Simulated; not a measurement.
# Sr2Br2I2, B3LYP: a self-consistent calculation at fixed positions

Program: an electronic-structure code (development build), plane waves with its own PAW datasets. The cell is a known structure type with other elements put in, then strained and with its atoms displaced. It was generated, and needn't be a real material.

## Input

Lengths are in Å, energies in eV and positions fractional. Keys for the starting density, mixing and convergence are left out.

```yaml
crystal:
  lattice:
    - [5.060919, -0.001002, -3.0e-06]
    - [-0.001002, 5.059874, -4.2e-05]
    - [-5.0e-06, -6.9e-05, 8.356492]
  atoms:
    - { symbol: Sr, position: [0.24872, 0.260375, 0.198901] }
    - { symbol: Sr, position: [0.78886, 0.743945, 0.8131] }
    - { symbol: Br, position: [0.245857, 0.264577, 0.651379] }
    - { symbol: Br, position: [0.752405, 0.753207, 0.358857] }
    - { symbol: I, position: [0.740867, 0.259884, 0.986586] }
    - { symbol: I, position: [0.240228, 0.746824, 0.999925] }
kpoints:
  mp_grid: { grid: [2, 2, 1], shift: [0, 0, 0] }
magnetization:
  spin_polarized: false
scf:
  occupations: { method: cold, width: 0.0256 }
hamiltonian:
  pseudopotentials: { kind: paw }
  xc: b3lyp
basis:
  ecutwfc: 420
```

## Result

The hybrid ran on the mesh above. Its free energy and density were then corrected to a 4×4×2 mesh, by adding the change that a BLYP run showed between the two meshes.

- Free energy: -27765.6921 eV per cell, -4627.6153 eV per atom (its zero depends on the PAW datasets)
- Valence electrons: 68
- k-points at the start of the run: 4
- Spin: not polarised

Electrons near each atom are the smooth valence density's integral over a sphere (radii in Å: Sr 1.40, Br 1.40, I 1.40). The spheres may overlap, only waves up to 11 Å⁻¹ are summed, and the values aren't ionic charges.

| Atom | Electrons |
|---|---|
| Sr 1 | 8.01 |
| Sr 2 | 8.12 |
| Br 3 | 6.07 |
| Br 4 | 6.06 |
| I 5 | 15.37 |
| I 6 | 15.39 |

Long-wave Fourier components of the smooth valence density, as its integral over the cell times exp(-iG·r), in electrons:

| h k l | d, Å | Re | Im |
|---|---|---|---|
| 0 0 1 | 8.357 | 29.8 | 1.38 |
| 1 0 0 | 5.061 | 2.07 | -0.18 |
| 0 1 0 | 5.060 | -2.26 | 0.08 |
| 1 0 -1 | 4.329 | 5.92 | -1.27 |
| 1 0 1 | 4.329 | -4.75 | 1.48 |
| 0 1 -1 | 4.328 | 2.22 | 0.61 |
| 0 1 1 | 4.328 | -4.43 | -0.04 |
| 0 0 2 | 4.178 | 13.8 | 3.01 |
| 1 -1 0 | 3.579 | -4.81 | -2.55 |
| 1 1 0 | 3.578 | 4.74 | 2.73 |
| 1 -1 1 | 3.290 | -20.9 | -3.57 |
| 1 -1 -1 | 3.290 | -23.9 | -1.36 |
| 1 1 -1 | 3.289 | 23.2 | 0.15 |
| 1 1 1 | 3.289 | 21.6 | 2.17 |

This state isn't known to be the ground state.
